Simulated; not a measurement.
# Cd4P6Br2, r2SCAN: a self-consistent calculation at fixed positions

Program: an electronic-structure code (development build), plane waves with its own PAW datasets. The cell is a slab in vacuum. It was generated, and needn't be a real material.

## Input

Lengths are in Å, energies in eV and positions fractional. Keys for the starting density, mixing and convergence are left out.

```yaml
crystal:
  lattice:
    - [7.596101, 0.0, 0.0]
    - [0.529492, 6.320555, 0.0]
    - [0.0, 0.0, 22.85932974]
  atoms:
    - { symbol: Cd, position: [0.067884, 0.064158, 0.56364874] }
    - { symbol: Cd, position: [0.501165, 0.846456, 0.37183942] }
    - { symbol: Cd, position: [0.929703, 0.589109, 0.43993511] }
    - { symbol: Cd, position: [0.497352, 0.266628, 0.50586174] }
    - { symbol: P, position: [0.782662, 0.013174, 0.62816058] }
    - { symbol: P, position: [0.207314, 0.117092, 0.38963098] }
    - { symbol: P, position: [0.004638, 0.989096, 0.45196809] }
    - { symbol: P, position: [0.597127, 0.327978, 0.61639181] }
    - { symbol: P, position: [0.20077, 0.448772, 0.42880108] }
    - { symbol: P, position: [0.70045, 0.285733, 0.45005381] }
    - { symbol: Br, position: [0.000348, 0.515566, 0.56736344] }
    - { symbol: Br, position: [0.505402, 0.781098, 0.48955418] }
kpoints:
  mp_grid: { grid: [3, 3, 1], shift: [0.5, 0.0, 0.0] }
magnetization:
  spin_polarized: false
scf:
  occupations: { method: fermi_dirac }
  lower_state_search: "off"
hamiltonian:
  pseudopotentials: { kind: paw }
  xc: r2scan
efield:
  axis: 3
  dipole_correction: true
  amplitude: -0.111
basis:
  ecutwfc: 500
```

## Result

- Free energy: -43205.3944 eV per cell, -3600.4495 eV per atom (its zero depends on the PAW datasets)
- Energy extrapolated to zero smearing: -43205.2519 eV per cell
- Valence electrons: 124
- k-points at the start of the run: 5
- Spin: not polarised

Electrons near each atom are the smooth valence density's integral over a sphere (radii in Å: Cd 1.40, P 1.39, Br 1.40). The spheres may overlap, only waves up to 11 Å⁻¹ are summed, and the values aren't ionic charges.

| Atom | Electrons |
|---|---|
| Cd 1 | 18.56 |
| Cd 2 | 18.52 |
| Cd 3 | 18.87 |
| Cd 4 | 19.01 |
| P 5 | 4.05 |
| P 6 | 4.36 |
| P 7 | 4.27 |
| P 8 | 4.01 |
| P 9 | 4.53 |
| P 10 | 4.73 |
| Br 11 | 6.03 |
| Br 12 | 6.05 |

Long-wave Fourier components of the smooth valence density, as its integral over the cell times exp(-iG·r), in electrons:

| h k l | d, Å | Re | Im |
|---|---|---|---|
| 0 0 1 | 22.859 | -108 | -12.1 |
| 0 0 2 | 11.430 | 68.7 | 17.5 |
| 0 0 3 | 7.620 | -25.4 | -13.6 |
| 1 0 0 | 7.570 | -0.61 | 2.74 |
| 1 0 1 | 7.186 | -3.81 | 10.1 |
| 1 0 -1 | 7.186 | -0.35 | -14.0 |
| 0 1 0 | 6.321 | 9.12 | -5.72 |
| 1 0 2 | 6.311 | 6.86 | -16.1 |
| 1 0 -2 | 6.311 | 6.98 | 16.8 |
| 0 1 1 | 6.092 | 11.6 | 10.9 |
| 0 1 -1 | 6.092 | -21.7 | 5.79 |
| 0 0 4 | 5.715 | -4.02 | 3.65 |
| 0 1 2 | 5.531 | -29.2 | -22.1 |
| 0 1 -2 | 5.531 | 21.1 | -6.68 |

This state isn't known to be the ground state.
